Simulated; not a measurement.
# CdIn, a composed functional: a self-consistent calculation at fixed positions

Program: an electronic-structure code (development build), plane waves with its own PAW datasets. The cell is a known structure type with other elements put in, at an estimated volume. It was generated, and needn't be a real material.

## Input

Lengths are in Å, energies in eV and positions fractional. Keys for the starting density, mixing and convergence are left out.

```yaml
crystal:
  lattice:
    - [0.0, 2.784014, 2.784014]
    - [2.784014, 0.0, 2.784014]
    - [2.784014, 2.784014, 0.0]
  atoms:
    - { symbol: Cd, position: [0.0, 0.0, 0.0] }
    - { symbol: In, position: [0.5, 0.5, 0.5] }
kpoints:
  mp_grid: { grid: [3, 3, 3], shift: [0, 0, 0] }
magnetization:
  spin_polarized: false
scf:
  occupations: { method: fermi_dirac }
hamiltonian:
  pseudopotentials: { kind: paw }
  xc:
    exchange: hjs_pbesol
    correlation: pbesol
    exx: { coeff: 0.329, omega: 0.265 }
basis:
  ecutwfc: 420
```

## Result

The hybrid ran on the mesh above. Its free energy and density were then corrected to a 6×6×6 mesh, by adding the change that a PBEsol run showed between the two meshes.

- Free energy: -13769.7822 eV per cell, -6884.8911 eV per atom (its zero depends on the PAW datasets)
- Valence electrons: 33
- k-points at the start of the run: 4
- Spin: not polarised

Electrons near each atom are the smooth valence density's integral over a sphere (radii in Å: Cd 1.40, In 1.40). The spheres may overlap, only waves up to 11 Å⁻¹ are summed, and the values aren't ionic charges.

| Atom | Electrons |
|---|---|
| Cd 1 | 18.95 |
| In 2 | 11.59 |

Long-wave Fourier components of the smooth valence density, as its integral over the cell times exp(-iG·r), in electrons:

| h k l | d, Å | Re | Im |
|---|---|---|---|
| 0 0 1 | 3.215 | 6.07 | 0.00 |
| 0 1 0 | 3.215 | 6.07 | 0.00 |
| 1 0 0 | 3.215 | 6.07 | 0.00 |
| 1 1 1 | 3.215 | 6.07 | 0.00 |
| 0 1 1 | 2.784 | 19.7 | 0.00 |
| 1 0 1 | 2.784 | 19.7 | 0.00 |
| 1 1 0 | 2.784 | 19.7 | 0.00 |
| 0 1 -1 | 1.969 | 13.7 | 0.00 |
| 1 0 -1 | 1.969 | 13.7 | 0.00 |
| 1 1 2 | 1.969 | 13.7 | 0.00 |
| 1 2 1 | 1.969 | 13.7 | 0.00 |
| 1 -1 0 | 1.969 | 13.7 | 0.00 |
| 2 1 1 | 1.969 | 13.7 | 0.00 |
| 0 1 2 | 1.679 | 3.62 | 0.00 |

This state isn't known to be the ground state.
